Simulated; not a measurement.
# Cu2FeC6N6, a composed functional: a self-consistent calculation at fixed positions

Program: an electronic-structure code (development build), plane waves with its own PAW datasets. The cell matches entry 1010358 of the Crystallography Open Database, at 1.017 times its volume per atom.

## Input

Lengths are in Å, energies in eV and positions fractional. Keys for the starting density, mixing and convergence are left out.

```yaml
crystal:
  lattice:
    - [0.0, 5.018758, 5.018758]
    - [5.018758, 0.0, 5.018758]
    - [5.018758, 5.018758, 0.0]
  atoms:
    - { symbol: Cu, position: [0.5, 0.5, 0.5] }
    - { symbol: Cu, position: [0.25, 0.25, 0.25] }
    - { symbol: Fe, position: [0.0, 0.0, 0.0] }
    - { symbol: C, position: [0.81, 0.19, 0.19] }
    - { symbol: C, position: [0.81, 0.19, 0.81] }
    - { symbol: C, position: [0.19, 0.81, 0.81] }
    - { symbol: C, position: [0.19, 0.81, 0.19] }
    - { symbol: C, position: [0.81, 0.81, 0.19] }
    - { symbol: C, position: [0.19, 0.19, 0.81] }
    - { symbol: "N", position: [0.69, 0.31, 0.31] }
    - { symbol: "N", position: [0.69, 0.31, 0.69] }
    - { symbol: "N", position: [0.31, 0.69, 0.69] }
    - { symbol: "N", position: [0.31, 0.69, 0.31] }
    - { symbol: "N", position: [0.69, 0.69, 0.31] }
    - { symbol: "N", position: [0.31, 0.31, 0.69] }
kpoints:
  mp_grid: { grid: [3, 3, 3], shift: [0.0, 0.0, 0.0] }
magnetization:
  spin_polarized: false
scf:
  occupations: { method: fermi_dirac }
  lower_state_search: "off"
hamiltonian:
  pseudopotentials: { kind: paw }
  xc: { exchange: pbe, correlation: pbe }
basis:
  ecutwfc: 420
```

## Result

- Free energy: -21529.1468 eV per cell, -1435.2765 eV per atom (its zero depends on the PAW datasets)
- Energy extrapolated to zero smearing: -21528.9598 eV per cell
- Valence electrons: 108
- k-points at the start of the run: 4
- Spin: not polarised

Electrons near each atom are the smooth valence density's integral over a sphere (radii in Å: Cu 1.40, Fe 1.40, C 1.06, N 1.02). The spheres may overlap, only waves up to 11 Å⁻¹ are summed, and the values aren't ionic charges.

| Atom | Electrons |
|---|---|
| Cu 1 | 19.97 |
| Cu 2 | 17.65 |
| Fe 3 | 17.36 |
| C 4 | 4.46 |
| C 5 | 4.46 |
| C 6 | 4.46 |
| C 7 | 4.46 |
| C 8 | 4.46 |
| C 9 | 4.46 |
| N 10 | 5.28 |
| N 11 | 5.28 |
| N 12 | 5.28 |
| N 13 | 5.28 |
| N 14 | 5.28 |
| N 15 | 5.28 |

Long-wave Fourier components of the smooth valence density, as its integral over the cell times exp(-iG·r), in electrons:

| h k l | d, Å | Re | Im |
|---|---|---|---|
| 0 1 0 | 5.795 | -5.34 | -17.2 |
| 1 0 0 | 5.795 | -5.34 | -17.2 |
| 1 1 1 | 5.795 | -5.34 | 17.2 |
| 0 0 1 | 5.795 | -5.34 | -17.2 |
| 0 1 1 | 5.019 | 33.3 | 0.00 |
| 1 0 1 | 5.019 | 33.3 | 0.00 |
| 1 1 0 | 5.019 | 33.3 | 0.00 |
| 1 2 1 | 3.549 | 37.4 | 0.00 |
| 2 1 1 | 3.549 | 37.4 | 0.00 |
| 0 1 -1 | 3.549 | 37.4 | 0.00 |
| 1 0 -1 | 3.549 | 37.4 | 0.00 |
| 1 1 2 | 3.549 | 37.4 | 0.00 |
| 1 -1 0 | 3.549 | 37.4 | 0.00 |
| 0 2 1 | 3.026 | -2.47 | 14.6 |

This state isn't known to be the ground state.
